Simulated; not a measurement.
# Pt8Pu2, PBE: a self-consistent calculation at fixed positions

Program: an electronic-structure code (development build), plane waves with its own PAW datasets. The cell matches entry 1540220 of the Crystallography Open Database, at 1.001 times its volume per atom.

## Input

Lengths are in Å, energies in eV and positions fractional. Keys for the starting density, mixing and convergence are left out.

```yaml
crystal:
  lattice:
    - [5.2603172, 0.0, 0.0]
    - [0.0, 8.7628601, 0.0]
    - [0.0, 0.0, -4.56501092]
  atoms:
    - { symbol: Pt, position: [0.25, 0.25, 0.5] }
    - { symbol: Pt, position: [0.75, 0.75, 0.5] }
    - { symbol: Pt, position: [0.25, 0.75, 0.5] }
    - { symbol: Pt, position: [0.75, 0.25, 0.5] }
    - { symbol: Pu, position: [0.0, 0.0, 0.0] }
    - { symbol: Pu, position: [0.5, 0.5, 0.0] }
    - { symbol: Pt, position: [0.0, 0.333, 0.0] }
    - { symbol: Pt, position: [0.5, 0.833, 0.0] }
    - { symbol: Pt, position: [0.0, 0.667, 0.0] }
    - { symbol: Pt, position: [0.5, 0.167, 0.0] }
kpoints:
  mp_grid: { grid: [4, 2, 4], shift: [0.0, 0.0, 0.0] }
magnetization:
  spin_polarized: true
scf:
  occupations: { method: cold, width: 0.0974 }
hamiltonian:
  pseudopotentials: { kind: paw }
  xc: pbe
basis:
  ecutwfc: 420
```

## Result

- Free energy: -130331.3128 eV per cell, -13033.1313 eV per atom (its zero depends on the PAW datasets)
- Energy extrapolated to zero smearing: -130331.3110 eV per cell
- Valence electrons: 176
- k-points at the start of the run: 20 (the crystal's symmetry wasn't imposed)
- Spin: collinear
- Total spin moment of the cell: about 8.8 μB

Electrons near each atom are the smooth valence density's integral over a sphere (radii in Å: Pt 1.40, Pu 1.40). The spheres may overlap, only waves up to 11 Å⁻¹ are summed, and the values aren't ionic charges. The spin moments are the program's own, from other spheres that don't overlap.

| Atom | Electrons | Spin moment, μB |
|---|---|---|
| Pt 1 | 16.99 | -0.14 |
| Pt 2 | 16.99 | -0.14 |
| Pt 3 | 16.99 | -0.14 |
| Pt 4 | 16.99 | -0.14 |
| Pu 5 | 13.20 | 4.65 |
| Pu 6 | 13.20 | 4.65 |
| Pt 7 | 17.01 | -0.18 |
| Pt 8 | 17.01 | -0.18 |
| Pt 9 | 17.01 | -0.18 |
| Pt 10 | 17.01 | -0.18 |

Long-wave Fourier components of the smooth valence density, as the integral over the cell of the density times exp(-iG·r), in electrons:

| h k l | d, Å | Re | Im |
|---|---|---|---|
| 0 0 1 | 4.565 | 22.1 | 0.00 |
| 1 1 0 | 4.510 | -6.57 | 0.00 |
| 1 -1 0 | 4.510 | -6.57 | 0.00 |
| 0 2 0 | 4.381 | -62.8 | 0.00 |
| 1 1 1 | 3.208 | -6.60 | 0.00 |
| 1 1 -1 | 3.208 | -6.60 | 0.00 |
| 1 -1 1 | 3.208 | -6.60 | 0.00 |
| 1 -1 -1 | 3.208 | -6.60 | 0.00 |
| 0 2 1 | 3.161 | 38.2 | 0.00 |
| 0 2 -1 | 3.161 | 38.2 | 0.00 |
| 2 0 0 | 2.630 | 12.2 | 0.00 |
| 1 3 0 | 2.554 | 47.7 | 0.00 |
| 1 -3 0 | 2.554 | 47.7 | 0.00 |
| 0 0 2 | 2.283 | 73.1 | 0.00 |

This state isn't known to be the ground state. An open f shell has many self-consistent states, and a run often ends in a higher one.
